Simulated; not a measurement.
# TlCs2F6Bi, PBE: a self-consistent calculation at fixed positions

Program: an electronic-structure code (development build), plane waves with its own PAW datasets. The cell is strained, with displaced atoms. It was generated, and needn't be a real material.

## Input

Lengths are in Å, energies in eV and positions fractional. Keys for the starting density, mixing and convergence are left out.

```yaml
crystal:
  lattice:
    - [-0.086554, 4.745782, 4.795474]
    - [4.719928, 0.114765, 4.594155]
    - [5.097968, 4.922503, -0.263275]
  atoms:
    - { symbol: Tl, position: [0.489618, 0.507618, 0.511489] }
    - { symbol: Cs, position: [0.245512, 0.257997, 0.233331] }
    - { symbol: Cs, position: [0.795941, 0.742111, 0.737793] }
    - { symbol: F, position: [0.774473, 0.210172, 0.279771] }
    - { symbol: F, position: [0.24009, 0.820813, 0.190442] }
    - { symbol: F, position: [0.260341, 0.759108, 0.788395] }
    - { symbol: F, position: [0.772104, 0.249813, 0.743012] }
    - { symbol: F, position: [0.199986, 0.195294, 0.78763] }
    - { symbol: F, position: [0.767468, 0.733609, 0.263832] }
    - { symbol: Bi, position: [0.017978, 0.0278, 0.988884] }
kpoints:
  mp_grid: { grid: [3, 4, 3], shift: [0.0, 0.0, 0.5] }
magnetization:
  spin_polarized: false
scf:
  occupations: { method: fermi_dirac }
  lower_state_search: "off"
hamiltonian:
  pseudopotentials: { kind: paw }
  xc: pbe
basis:
  ecutwfc: 420
```

## Result

- Free energy: -40037.0625 eV per cell, -4003.7062 eV per atom (its zero depends on the PAW datasets)
- Energy extrapolated to zero smearing: -40037.0625 eV per cell
- Valence electrons: 88
- k-points at the start of the run: 19
- Spin: not polarised

Electrons near each atom are the smooth valence density's integral over a sphere (radii in Å: Tl 1.40, Cs 1.40, F 0.96, Bi 1.40). The spheres may overlap, only waves up to 11 Å⁻¹ are summed, and the values aren't ionic charges.

| Atom | Electrons |
|---|---|
| Tl 1 | 11.19 |
| Cs 2 | 6.68 |
| Cs 3 | 6.68 |
| F 4 | 6.66 |
| F 5 | 6.74 |
| F 6 | 6.67 |
| F 7 | 6.68 |
| F 8 | 6.95 |
| F 9 | 6.65 |
| Bi 10 | 13.50 |

Long-wave Fourier components of the smooth valence density, as its integral over the cell times exp(-iG·r), in electrons:

| h k l | d, Å | Re | Im |
|---|---|---|---|
| 0 0 1 | 5.908 | 4.99 | 1.68 |
| 1 0 0 | 5.631 | 7.95 | -1.87 |
| 1 1 1 | 5.504 | 5.20 | -1.58 |
| 0 1 0 | 5.335 | 6.92 | -1.50 |
| 0 1 1 | 4.929 | 22.9 | -1.29 |
| 1 1 0 | 4.810 | 23.3 | -8.70 |
| 1 0 1 | 4.770 | 22.7 | -7.07 |
| 1 0 -1 | 3.617 | 13.7 | -9.31 |
| 1 1 2 | 3.534 | 14.4 | 1.33 |
| 0 1 -1 | 3.402 | 14.4 | 1.30 |
| 2 1 1 | 3.373 | 12.5 | -9.21 |
| 1 -1 0 | 3.331 | 12.8 | -0.46 |
| 1 2 1 | 3.291 | 12.6 | -9.88 |
| 0 1 2 | 3.094 | 0.51 | 2.05 |

This state isn't known to be the ground state.
